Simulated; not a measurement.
# Pt2Ge2Eu, r2SCAN: a self-consistent calculation at fixed positions

Program: an electronic-structure code (development build), plane waves with its own PAW datasets. The cell is a known structure type with other elements put in, then strained and with its atoms displaced. It was generated, and needn't be a real material.

## Input

Lengths are in Å, energies in eV and positions fractional. Keys for the starting density, mixing and convergence are left out.

```yaml
crystal:
  lattice:
    - [0.052618, 4.352128, 0.005456]
    - [4.230711, 0.052618, -0.004504]
    - [2.147349, 2.195487, -5.493431]
  atoms:
    - { symbol: Pt, position: [0.746486, 0.235235, 0.517647] }
    - { symbol: Pt, position: [0.264539, 0.800855, 0.491611] }
    - { symbol: Ge, position: [0.363947, 0.383091, 0.233676] }
    - { symbol: Ge, position: [0.621748, 0.60177, 0.770687] }
    - { symbol: Eu, position: [0.987527, 0.021312, 0.001663] }
kpoints:
  mp_grid: { grid: [5, 5, 4], shift: [0.0, 0.0, 0.0] }
magnetization:
  spin_polarized: false
scf:
  occupations: { method: fermi_dirac }
  lower_state_search: standard
hamiltonian:
  pseudopotentials: { kind: paw }
  xc: r2scan
basis:
  ecutwfc: 500
```

## Result

- Free energy: -42455.9345 eV per cell, -8491.1869 eV per atom (its zero depends on the PAW datasets)
- Energy extrapolated to zero smearing: -42455.8390 eV per cell
- Valence electrons: 81
- k-points at the start of the run: 51
- Spin: not polarised

Electrons near each atom are the smooth valence density's integral over a sphere (radii in Å: Pt 1.40, Ge 1.40, Eu 1.40). The spheres may overlap, only waves up to 11 Å⁻¹ are summed, and the values aren't ionic charges.

| Atom | Electrons |
|---|---|
| Pt 1 | 17.02 |
| Pt 2 | 17.02 |
| Ge 3 | 13.18 |
| Ge 4 | 13.15 |
| Eu 5 | 14.64 |

Long-wave Fourier components of the smooth valence density, as its integral over the cell times exp(-iG·r), in electrons:

| h k l | d, Å | Re | Im |
|---|---|---|---|
| 0 0 1 | 5.494 | -14.0 | 0.71 |
| 1 0 0 | 4.049 | -5.01 | 0.31 |
| 1 0 1 | 4.042 | -6.61 | 0.31 |
| 0 1 1 | 3.950 | -7.55 | -1.76 |
| 0 1 0 | 3.945 | 0.03 | -3.01 |
| 1 1 1 | 3.071 | 7.69 | 4.79 |
| 1 -1 0 | 2.996 | 6.99 | 0.26 |
| 1 0 -1 | 2.806 | 23.6 | 1.47 |
| 1 0 2 | 2.799 | 20.4 | 0.47 |
| 0 1 2 | 2.772 | 20.7 | -1.30 |
| 0 1 -1 | 2.766 | 12.9 | -0.01 |
| 0 0 2 | 2.747 | 10.4 | -0.83 |
| 1 1 0 | 2.681 | 28.4 | -3.15 |
| 1 1 2 | 2.680 | 30.3 | -4.44 |

This state isn't known to be the ground state.
